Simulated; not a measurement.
# NbO3Ca, PBE +U with spin-orbit coupling: a self-consistent calculation at fixed positions

Program: an electronic-structure code (development build), plane waves with its own PAW datasets. The cell is a known structure type with other elements put in, at an estimated volume. It was generated, and needn't be a real material.

## Input

Lengths are in Å, energies in eV and positions fractional. Keys for the starting density, mixing and convergence are left out.

```yaml
crystal:
  lattice:
    - [4.06169194, 0.0, 0.0]
    - [0.0, 4.06169194, 0.0]
    - [0.0, 0.0, 4.06169194]
  atoms:
    - { symbol: Nb, position: [0.0, 0.0, 0.0] }
    - { symbol: O, position: [0.5, 0.0, 0.0] }
    - { symbol: O, position: [0.0, 0.5, 0.0] }
    - { symbol: O, position: [0.0, 0.0, 0.5] }
    - { symbol: Ca, position: [0.5, 0.5, 0.5] }
kpoints:
  mp_grid: { grid: [5, 5, 5], shift: [0.5, 0.5, 0.5] }
magnetization:
  noncollinear: true
  spin_orbit: true
scf:
  occupations: { method: fermi_dirac }
hamiltonian:
  pseudopotentials: { kind: paw_fr }
  xc: pbe
  hubbard:
    projectors: all-electron-ortho-atomic
    sites: [{ species: Nb, l: d, u_eff: 3.16 }]
basis:
  ecutwfc: 420
```

## Result

- Free energy: -8075.1545 eV per cell, -1615.0309 eV per atom (its zero depends on the PAW datasets)
- Energy extrapolated to zero smearing: -8075.1448 eV per cell
- Valence electrons: 41
- k-points at the start of the run: 10
- Spin: spinor wavefunctions, with every site's spin moment under 0.01 μB

Electrons near each atom are the smooth valence density's integral over a sphere (radii in Å: Nb 1.40, O 0.95, Ca 1.40). The spheres may overlap, only waves up to 11 Å⁻¹ are summed, and the values aren't ionic charges.

| Atom | Electrons |
|---|---|
| Nb 1 | 11.90 |
| O 2 | 5.73 |
| O 3 | 5.73 |
| O 4 | 5.73 |
| Ca 5 | 8.27 |

Eigenvalues of the Hubbard occupation matrices (spin and orbital together):

- Nb 1 4d: 0.31 0.31 0.31 0.31 0.36 0.36 0.39 0.39 0.39 0.39

Long-wave Fourier components of the smooth valence density, as the integral over the cell of the density times exp(-iG·r), in electrons:

| h k l | d, Å | Re | Im |
|---|---|---|---|
| 0 0 1 | 4.062 | 7.06 | 0.00 |
| 0 1 0 | 4.062 | 7.06 | 0.00 |
| 1 0 0 | 4.062 | 7.06 | 0.00 |
| 0 1 1 | 2.872 | 7.34 | 0.00 |
| 0 1 -1 | 2.872 | 7.34 | 0.00 |
| 1 0 1 | 2.872 | 7.34 | 0.00 |
| 1 0 -1 | 2.872 | 7.34 | 0.00 |
| 1 1 0 | 2.872 | 7.34 | 0.00 |
| 1 -1 0 | 2.872 | 7.34 | 0.00 |
| 1 1 1 | 2.345 | -10.6 | 0.00 |
| 1 1 -1 | 2.345 | -10.6 | 0.00 |
| 1 -1 1 | 2.345 | -10.6 | 0.00 |
| 1 -1 -1 | 2.345 | -10.6 | 0.00 |
| 0 0 2 | 2.031 | 16.8 | 0.00 |

This state isn't known to be the ground state.
